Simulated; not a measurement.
# TmOs2B2, PBE +U: a self-consistent calculation at fixed positions

Program: an electronic-structure code (development build), plane waves with its own PAW datasets. The cell is a known structure type with other elements put in, at an estimated volume. It was generated, and needn't be a real material.

## Input

Lengths are in Å, energies in eV and positions fractional. Keys for the starting density, mixing and convergence are left out.

```yaml
crystal:
  lattice:
    - [0.0, 3.8306772, 0.0]
    - [3.8306772, 0.0, 0.0]
    - [1.9153381, 1.9153381, -4.46562858]
  atoms:
    - { symbol: Tm, position: [0.0, 0.0, 0.0] }
    - { symbol: Os, position: [0.75, 0.25, 0.5] }
    - { symbol: Os, position: [0.25, 0.75, 0.5] }
    - { symbol: B, position: [0.375, 0.375, 0.25] }
    - { symbol: B, position: [0.625, 0.625, 0.75] }
kpoints:
  mp_grid: { grid: [5, 5, 4], shift: [0.0, 0.0, 0.0] }
magnetization:
  spin_polarized: true
scf:
  occupations: { method: fermi_dirac, width: 0.0262 }
hamiltonian:
  pseudopotentials: { kind: paw }
  xc: pbe
  hubbard:
    projectors: all-electron-ortho-atomic
    sites:
      - { species: Os, l: d, u_eff: 3.69 }
      - { species: Tm, l: f, u_eff: 3.59 }
basis:
  ecutwfc: 420
```

## Result

- Free energy: -35985.1564 eV per cell, -7197.0313 eV per atom (its zero depends on the PAW datasets)
- Energy extrapolated to zero smearing: -35985.1529 eV per cell
- Valence electrons: 61
- k-points at the start of the run: 51 (the crystal's symmetry wasn't imposed)
- Spin: collinear
- Total spin moment of the cell: about 2.4 μB

Electrons near each atom are the smooth valence density's integral over a sphere (radii in Å: Tm 1.40, Os 1.40, B 1.15). The spheres may overlap, only waves up to 11 Å⁻¹ are summed, and the values aren't ionic charges. The spin moments are the program's own, from other spheres that don't overlap.

| Atom | Electrons | Spin moment, μB |
|---|---|---|
| Tm 1 | 20.94 | 1.74 |
| Os 2 | 15.37 | 0.26 |
| Os 3 | 15.37 | 0.26 |
| B 4 | 3.02 | -0.03 |
| B 5 | 3.02 | -0.03 |

Long-wave Fourier components of the smooth valence density, as its integral over the cell times exp(-iG·r), in electrons:

| h k l | d, Å | Re | Im |
|---|---|---|---|
| 0 0 1 | 4.466 | -5.75 | 0.00 |
| 0 1 0 | 3.521 | 14.7 | 0.00 |
| 1 0 0 | 3.521 | 14.7 | 0.00 |
| 0 1 1 | 3.521 | 14.7 | 0.00 |
| 1 0 1 | 3.521 | 14.7 | 0.00 |
| 1 -1 0 | 2.709 | 0.67 | 0.00 |
| 1 1 1 | 2.709 | 0.67 | 0.00 |
| 0 1 -1 | 2.351 | 14.4 | 0.00 |
| 1 0 -1 | 2.351 | 14.4 | 0.00 |
| 0 1 2 | 2.351 | 14.4 | 0.00 |
| 1 0 2 | 2.351 | 14.4 | 0.00 |
| 1 1 0 | 2.316 | 26.2 | 0.00 |
| 1 -1 1 | 2.316 | 26.2 | 0.00 |
| 1 -1 -1 | 2.316 | 26.2 | 0.00 |

This state isn't known to be the ground state. An open f shell has many self-consistent states, and a run often ends in a higher one.
